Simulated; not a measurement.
# O8Ta2Lu2, a composed functional: a self-consistent calculation at fixed positions

Program: an electronic-structure code (development build), plane waves with its own PAW datasets. The cell matches entry 1530904 of the Crystallography Open Database, at 1.045 times its volume per atom.

## Input

Lengths are in Å, energies in eV and positions fractional. Keys for the starting density, mixing and convergence are left out.

```yaml
crystal:
  lattice:
    - [5.317832, 0.0, 0.0]
    - [0.0, 5.504565, 0.0]
    - [-0.544114, 0.0, 5.108295]
  atoms:
    - { symbol: O, position: [0.0995, 0.0844, 0.2505] }
    - { symbol: O, position: [0.4005, 0.0844, 0.7495] }
    - { symbol: O, position: [0.9005, 0.9156, 0.7495] }
    - { symbol: O, position: [0.5995, 0.9156, 0.2505] }
    - { symbol: O, position: [0.5018, 0.433, 0.2704] }
    - { symbol: O, position: [0.9982, 0.433, 0.7296] }
    - { symbol: O, position: [0.4982, 0.567, 0.7296] }
    - { symbol: O, position: [0.0018, 0.567, 0.2704] }
    - { symbol: Ta, position: [0.25, 0.3038, 0.0] }
    - { symbol: Ta, position: [0.75, 0.6962, 0.0] }
    - { symbol: Lu, position: [0.25, 0.7681, 0.5] }
    - { symbol: Lu, position: [0.75, 0.2319, 0.5] }
kpoints:
  mp_grid: { grid: [4, 3, 4], shift: [0.5, 0.0, 0.5] }
magnetization:
  spin_polarized: false
scf:
  occupations: { method: fermi_dirac }
  lower_state_search: "off"
hamiltonian:
  pseudopotentials: { kind: paw }
  xc: { exchange: b88, correlation: vwn5 }
basis:
  ecutwfc: 420
```

## Result

- Free energy: -54438.9251 eV per cell, -4536.5771 eV per atom (its zero depends on the PAW datasets)
- Energy extrapolated to zero smearing: -54438.9251 eV per cell
- Valence electrons: 124
- k-points at the start of the run: 16
- Spin: not polarised

Electrons near each atom are the smooth valence density's integral over a sphere (radii in Å: O 0.95, Ta 1.40, Lu 1.40). The spheres may overlap, only waves up to 11 Å⁻¹ are summed, and the values aren't ionic charges.

| Atom | Electrons |
|---|---|
| O 1 | 5.73 |
| O 2 | 5.73 |
| O 3 | 5.73 |
| O 4 | 5.73 |
| O 5 | 5.86 |
| O 6 | 5.86 |
| O 7 | 5.86 |
| O 8 | 5.86 |
| Ta 9 | 11.48 |
| Ta 10 | 11.48 |
| Lu 11 | 23.24 |
| Lu 12 | 23.24 |

Long-wave Fourier components of the smooth valence density, as its integral over the cell times exp(-iG·r), in electrons:

| h k l | d, Å | Re | Im |
|---|---|---|---|
| 0 1 0 | 5.505 | -2.64 | 0.00 |
| 0 0 1 | 5.108 | -26.3 | 0.00 |
| 1 1 0 | 3.813 | 17.2 | 0.00 |
| 1 -1 0 | 3.813 | -17.2 | 0.00 |
| 0 1 1 | 3.744 | -7.19 | 0.00 |
| 0 1 -1 | 3.744 | -7.19 | 0.00 |
| 1 1 -1 | 3.174 | -48.1 | 0.00 |
| 1 -1 -1 | 3.174 | 48.1 | 0.00 |
| 1 1 1 | 2.950 | -45.8 | 0.00 |
| 1 -1 1 | 2.950 | 45.8 | 0.00 |
| 0 2 0 | 2.752 | -21.2 | 0.00 |
| 2 0 0 | 2.644 | -21.0 | 0.00 |
| 0 0 2 | 2.554 | 9.63 | 0.00 |
| 2 0 -1 | 2.457 | 33.7 | 0.00 |

This state isn't known to be the ground state.
